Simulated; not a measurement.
# KErS2, PBE: a self-consistent calculation at fixed positions

Program: an electronic-structure code (development build), plane waves with its own PAW datasets. The cell is strained, with displaced atoms. It was generated, and needn't be a real material.

## Input

Lengths are in Å, energies in eV and positions fractional. Keys for the starting density, mixing and convergence are left out.

```yaml
crystal:
  lattice:
    - [2.041275, 3.527526, 0.003447]
    - [-2.04507, 3.529717, 0.006192]
    - [-2.048815, 1.187455, 7.460286]
  atoms:
    - { symbol: K, position: [0.009643, 0.988867, 0.005467] }
    - { symbol: Er, position: [0.518479, 0.003964, 0.495271] }
    - { symbol: S, position: [0.199122, 0.552717, 0.712796] }
    - { symbol: S, position: [0.767375, 0.465847, 0.298113] }
kpoints:
  mp_grid: { grid: [5, 5, 3], shift: [0.5, 0.0, 0.0] }
magnetization:
  spin_polarized: true
scf:
  occupations: { method: fermi_dirac }
hamiltonian:
  pseudopotentials: { kind: paw }
  xc: pbe
basis:
  ecutwfc: 420
```

## Result

- Free energy: -15436.1389 eV per cell, -3859.0347 eV per atom (its zero depends on the PAW datasets)
- Energy extrapolated to zero smearing: -15436.1112 eV per cell
- Valence electrons: 43
- k-points at the start of the run: 38
- Spin: collinear
- Total spin moment of the cell: about 2.9 μB

Electrons near each atom are the smooth valence density's integral over a sphere (radii in Å: K 1.40, Er 1.40, S 1.32). The spheres may overlap, only waves up to 11 Å⁻¹ are summed, and the values aren't ionic charges. The spin moments are the program's own, from other spheres that don't overlap.

| Atom | Electrons | Spin moment, μB |
|---|---|---|
| K 1 | 7.85 | 0.00 |
| Er 2 | 19.78 | 2.77 |
| S 3 | 5.31 | 0.05 |
| S 4 | 5.36 | 0.04 |

Long-wave Fourier components of the smooth valence density, as its integral over the cell times exp(-iG·r), in electrons:

| h k l | d, Å | Re | Im |
|---|---|---|---|
| 0 0 1 | 7.457 | -15.0 | -0.75 |
| 0 0 2 | 3.729 | 15.9 | 0.99 |
| 0 1 1 | 3.496 | -10.0 | 0.14 |
| 1 0 0 | 3.491 | -8.42 | 1.65 |
| 1 1 0 | 3.484 | -9.41 | 2.27 |
| 0 1 0 | 3.371 | 14.8 | 0.38 |
| 1 0 -1 | 3.370 | 14.5 | -3.30 |
| 1 1 1 | 3.368 | 14.6 | -1.95 |
| 0 1 2 | 2.993 | 24.6 | -0.16 |
| 1 0 1 | 2.988 | 24.0 | -1.38 |
| 1 1 -1 | 2.981 | 24.2 | -1.80 |
| 1 1 2 | 2.774 | -6.82 | 0.81 |
| 1 0 -2 | 2.773 | -7.33 | 2.70 |
| 0 1 -1 | 2.772 | -6.61 | 1.17 |

This state isn't known to be the ground state. An open f shell has many self-consistent states, and a run often ends in a higher one.
